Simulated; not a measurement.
# Ba3Tl2Cl2O5, PBE: a self-consistent calculation at fixed positions

Program: an electronic-structure code (development build), plane waves with its own PAW datasets. The cell is a known structure type with other elements put in, then strained and with its atoms displaced. It was generated, and needn't be a real material.

## Input

Lengths are in Å, energies in eV and positions fractional. Keys for the starting density, mixing and convergence are left out.

```yaml
crystal:
  lattice:
    - [0.07001, 4.272887, -0.003736]
    - [4.200377, 0.07001, 0.027888]
    - [2.050454, 2.182801, -12.675047]
  atoms:
    - { symbol: Ba, position: [0.500981, 0.504466, 0.00054] }
    - { symbol: Ba, position: [0.331007, 0.344349, 0.313365] }
    - { symbol: Ba, position: [0.634527, 0.666663, 0.680808] }
    - { symbol: Tl, position: [0.102845, 0.077832, 0.83707] }
    - { symbol: Tl, position: [0.900746, 0.967186, 0.159855] }
    - { symbol: Cl, position: [0.253856, 0.18591, 0.590391] }
    - { symbol: Cl, position: [0.797985, 0.799493, 0.407494] }
    - { symbol: O, position: [0.597109, 0.075847, 0.821075] }
    - { symbol: O, position: [0.067674, 0.602221, 0.821466] }
    - { symbol: O, position: [0.410432, 0.928344, 0.180409] }
    - { symbol: O, position: [0.920231, 0.407272, 0.18406] }
    - { symbol: O, position: [0.995045, 0.049381, 0.003267] }
kpoints:
  mp_grid: { grid: [4, 4, 2], shift: [0.5, 0.5, 0.5] }
magnetization:
  spin_polarized: false
scf:
  occupations: { method: cold, width: 0.0127 }
  lower_state_search: "off"
hamiltonian:
  pseudopotentials: { kind: paw }
  xc: pbe
basis:
  ecutwfc: 420
```

## Result

- Free energy: -45740.5703 eV per cell, -3811.7142 eV per atom (its zero depends on the PAW datasets)
- Energy extrapolated to zero smearing: -45740.5703 eV per cell
- Valence electrons: 100
- k-points at the start of the run: 16
- Spin: not polarised

Electrons near each atom are the smooth valence density's integral over a sphere (radii in Å: Ba 1.40, Tl 1.40, Cl 1.28, O 0.95). The spheres may overlap, only waves up to 11 Å⁻¹ are summed, and the values aren't ionic charges.

| Atom | Electrons |
|---|---|
| Ba 1 | 7.34 |
| Ba 2 | 7.41 |
| Ba 3 | 7.40 |
| Tl 4 | 11.64 |
| Tl 5 | 11.86 |
| Cl 6 | 6.25 |
| Cl 7 | 6.24 |
| O 8 | 5.66 |
| O 9 | 5.67 |
| O 10 | 5.67 |
| O 11 | 5.72 |
| O 12 | 5.72 |

Long-wave Fourier components of the smooth valence density, as its integral over the cell times exp(-iG·r), in electrons:

| h k l | d, Å | Re | Im |
|---|---|---|---|
| 0 0 1 | 12.686 | 19.6 | -0.37 |
| 0 0 2 | 6.343 | -16.4 | -0.42 |
| 0 0 3 | 4.229 | -15.8 | 0.37 |
| 1 0 1 | 4.213 | 14.4 | -0.89 |
| 1 0 0 | 4.210 | 10.0 | -0.31 |
| 0 1 0 | 4.151 | 14.8 | -3.34 |
| 0 1 1 | 4.133 | 8.80 | -2.90 |
| 1 0 2 | 3.816 | 3.67 | 2.62 |
| 1 0 -1 | 3.809 | 3.72 | 2.17 |
| 0 1 -1 | 3.781 | 7.37 | -2.71 |
| 0 1 2 | 3.741 | -0.08 | -1.76 |
| 1 0 3 | 3.271 | -5.07 | -2.03 |
| 1 0 -2 | 3.264 | -6.19 | -1.49 |
| 0 1 -2 | 3.256 | -3.65 | 1.03 |

This state isn't known to be the ground state.
